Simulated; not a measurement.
# Cs3Sn2As4, r2SCAN: a self-consistent calculation at fixed positions

Program: an electronic-structure code (development build), plane waves with its own PAW datasets. The cell is a crystal's, with a point defect. It was generated, and needn't be a real material.

## Input

Lengths are in Å, energies in eV and positions fractional. Keys for the starting density, mixing and convergence are left out.

```yaml
crystal:
  lattice:
    - [0.185618, 0.093794, 6.916786]
    - [7.043886, -3.809611, 3.601878]
    - [6.991113, 4.061404, -3.210592]
  atoms:
    - { symbol: Cs, position: [0.66222, 0.966293, 0.315644] }
    - { symbol: Cs, position: [0.178509, 0.678003, 0.029987] }
    - { symbol: Cs, position: [0.830454, 0.319138, 0.991451] }
    - { symbol: Sn, position: [0.224432, 0.500457, 0.489083] }
    - { symbol: Sn, position: [0.746703, 0.510681, 0.484724] }
    - { symbol: As, position: [0.346236, 0.762853, 0.437965] }
    - { symbol: As, position: [0.700809, 0.225328, 0.582802] }
    - { symbol: As, position: [0.185959, 0.396971, 0.782642] }
    - { symbol: As, position: [0.813156, 0.56945, 0.217186] }
kpoints:
  mp_grid: { grid: [4, 3, 3], shift: [0.0, 0.0, 0.0] }
magnetization:
  spin_polarized: false
scf:
  occupations: { method: fermi_dirac, width: 0.061 }
  lower_state_search: "off"
hamiltonian:
  pseudopotentials: { kind: paw }
  xc: r2scan
basis:
  ecutwfc: 500
```

## Result

- Free energy: -48596.0453 eV per cell, -5399.5606 eV per atom (its zero depends on the PAW datasets)
- Energy extrapolated to zero smearing: -48595.9995 eV per cell
- Valence electrons: 115
- k-points at the start of the run: 19
- Spin: not polarised

Electrons near each atom are the smooth valence density's integral over a sphere (radii in Å: Cs 1.40, Sn 1.40, As 1.40). The spheres may overlap, only waves up to 11 Å⁻¹ are summed, and the values aren't ionic charges.

| Atom | Electrons |
|---|---|
| Cs 1 | 6.69 |
| Cs 2 | 6.69 |
| Cs 3 | 6.69 |
| Sn 4 | 12.24 |
| Sn 5 | 12.43 |
| As 6 | 14.05 |
| As 7 | 13.97 |
| As 8 | 14.00 |
| As 9 | 14.12 |

Long-wave Fourier components of the smooth valence density, as its integral over the cell times exp(-iG·r), in electrons:

| h k l | d, Å | Re | Im |
|---|---|---|---|
| 0 0 1 | 7.023 | -32.8 | -7.73 |
| 0 1 1 | 7.007 | 37.2 | -4.70 |
| 0 1 0 | 6.823 | -44.0 | -0.07 |
| 1 1 0 | 6.333 | 1.86 | -0.43 |
| 1 0 -1 | 6.067 | 0.72 | -6.86 |
| 1 0 0 | 5.283 | 2.69 | 6.76 |
| 1 1 -1 | 5.153 | 3.47 | -3.42 |
| 1 1 1 | 4.354 | -28.5 | 3.66 |
| 1 2 0 | 4.189 | 28.1 | 6.78 |
| 1 0 -2 | 4.115 | -28.0 | -0.01 |
| 1 -1 -1 | 4.095 | 28.5 | -7.91 |
| 0 1 2 | 4.089 | -18.9 | 4.43 |
| 0 1 -1 | 3.980 | -16.7 | -1.93 |
| 0 2 1 | 3.971 | -20.9 | -8.02 |

This state isn't known to be the ground state.
